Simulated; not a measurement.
# WSe2, B3LYP: a self-consistent calculation at fixed positions

Program: an electronic-structure code (development build), plane waves with its own PAW datasets. The cell is a known structure type with other elements put in, at an estimated volume. It was generated, and needn't be a real material.

## Input

Lengths are in Å, energies in eV and positions fractional. Keys for the starting density, mixing and convergence are left out.

```yaml
crystal:
  lattice:
    - [1.66291462, 2.88025295, 0.0]
    - [-1.66291462, 2.88025295, 0.0]
    - [-1.66291462, 0.960081, 6.47273914]
  atoms:
    - { symbol: W, position: [0.0, 0.0, 0.0], spin: 1.0 }
    - { symbol: Se, position: [0.25, 0.5, 0.75], spin: 0.0 }
    - { symbol: Se, position: [0.417, 0.166, 0.251], spin: 0.0 }
kpoints:
  mp_grid: { grid: [4, 4, 2], shift: [0, 0, 0] }
magnetization:
  spin_polarized: true
scf:
  occupations: { method: gaussian, width: 0.0681 }
hamiltonian:
  pseudopotentials: { kind: paw }
  xc: b3lyp
basis:
  ecutwfc: 420
```

## Result

The hybrid ran on the mesh above. Its free energy and density were then corrected to a 6×6×3 mesh, by adding the change that a BLYP run showed between the two meshes.

- Free energy: -21357.2053 eV per cell, -7119.0684 eV per atom (its zero depends on the PAW datasets)
- Valence electrons: 46
- k-points at the start of the run: 14
- Spin: collinear, with every site's spin moment under 0.01 μB

Electrons near each atom are the smooth valence density's integral over a sphere (radii in Å: W 1.40, Se 1.40). The spheres may overlap, only waves up to 11 Å⁻¹ are summed, and the values aren't ionic charges.

| Atom | Electrons |
|---|---|
| W 1 | 12.62 |
| Se 2 | 15.32 |
| Se 3 | 15.31 |

Long-wave Fourier components of the smooth valence density, as its integral over the cell times exp(-iG·r), in electrons:

| h k l | d, Å | Re | Im |
|---|---|---|---|
| 0 0 1 | 6.473 | 11.8 | 0.00 |
| 0 0 2 | 3.236 | -14.9 | 0.14 |
| 1 0 0 | 2.849 | -2.24 | -15.8 |
| 1 1 0 | 2.849 | -2.24 | 15.8 |
| 0 1 1 | 2.849 | -2.24 | -15.8 |
| 1 0 -1 | 2.761 | 1.50 | -8.90 |
| 0 1 0 | 2.761 | 1.50 | -8.90 |
| 1 1 1 | 2.761 | 1.50 | 8.90 |
| 1 1 -1 | 2.477 | 10.4 | -8.29 |
| 0 1 2 | 2.477 | 10.4 | 8.29 |
| 1 0 1 | 2.477 | 10.4 | 8.29 |
| 1 0 -2 | 2.313 | 12.7 | 13.5 |
| 0 1 -1 | 2.313 | 12.7 | 13.5 |
| 1 1 2 | 2.313 | 12.7 | -13.5 |

This state isn't known to be the ground state.
